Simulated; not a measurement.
# Cs2AgAuBr6, revPBE: a self-consistent calculation at fixed positions

Program: an electronic-structure code (development build), plane waves with its own PAW datasets. The cell is a known structure type with other elements put in, at an estimated volume. It was generated, and needn't be a real material.

## Input

Lengths are in Å, energies in eV and positions fractional. Keys for the starting density, mixing and convergence are left out.

```yaml
crystal:
  lattice:
    - [0.0, 5.341025, 5.341025]
    - [5.341025, 0.0, 5.341025]
    - [5.341025, 5.341025, 0.0]
  atoms:
    - { symbol: Cs, position: [0.25, 0.25, 0.25] }
    - { symbol: Cs, position: [0.75, 0.75, 0.75] }
    - { symbol: Ag, position: [0.5, 0.5, 0.5] }
    - { symbol: Au, position: [0.0, 0.0, 0.0] }
    - { symbol: Br, position: [0.76, 0.24, 0.24] }
    - { symbol: Br, position: [0.24, 0.76, 0.24] }
    - { symbol: Br, position: [0.24, 0.76, 0.76] }
    - { symbol: Br, position: [0.76, 0.24, 0.76] }
    - { symbol: Br, position: [0.24, 0.24, 0.76] }
    - { symbol: Br, position: [0.76, 0.76, 0.24] }
kpoints:
  mp_grid: { grid: [3, 3, 3], shift: [0.0, 0.0, 0.0] }
magnetization:
  spin_polarized: false
scf:
  occupations: { method: fermi_dirac }
  lower_state_search: "off"
hamiltonian:
  pseudopotentials: { kind: paw }
  xc: revpbe
basis:
  ecutwfc: 420
```

## Result

- Free energy: -48845.0052 eV per cell, -4884.5005 eV per atom (its zero depends on the PAW datasets)
- Energy extrapolated to zero smearing: -48844.9398 eV per cell
- Valence electrons: 98
- k-points at the start of the run: 4
- Spin: not polarised

Electrons near each atom are the smooth valence density's integral over a sphere (radii in Å: Cs 1.40, Ag 1.40, Au 1.40, Br 1.40). The spheres may overlap, only waves up to 11 Å⁻¹ are summed, and the values aren't ionic charges.

| Atom | Electrons |
|---|---|
| Cs 1 | 6.70 |
| Cs 2 | 6.70 |
| Ag 3 | 17.89 |
| Au 4 | 17.89 |
| Br 5 | 6.12 |
| Br 6 | 6.12 |
| Br 7 | 6.12 |
| Br 8 | 6.12 |
| Br 9 | 6.12 |
| Br 10 | 6.12 |

Long-wave Fourier components of the smooth valence density, as its integral over the cell times exp(-iG·r), in electrons:

| h k l | d, Å | Re | Im |
|---|---|---|---|
| 0 0 1 | 6.167 | 1.82 | 0.00 |
| 0 1 0 | 6.167 | 1.82 | 0.00 |
| 1 0 0 | 6.167 | 1.82 | 0.00 |
| 1 1 1 | 6.167 | 1.82 | 0.00 |
| 0 1 1 | 5.341 | 30.9 | 0.00 |
| 1 0 1 | 5.341 | 30.9 | 0.00 |
| 1 1 0 | 5.341 | 30.9 | 0.00 |
| 0 1 -1 | 3.777 | 28.8 | 0.00 |
| 1 0 -1 | 3.777 | 28.8 | 0.00 |
| 1 1 2 | 3.777 | 28.8 | 0.00 |
| 1 2 1 | 3.777 | 28.8 | 0.00 |
| 1 -1 0 | 3.777 | 28.8 | 0.00 |
| 2 1 1 | 3.777 | 28.8 | 0.00 |
| 0 1 2 | 3.221 | -1.30 | 0.00 |

This state isn't known to be the ground state.
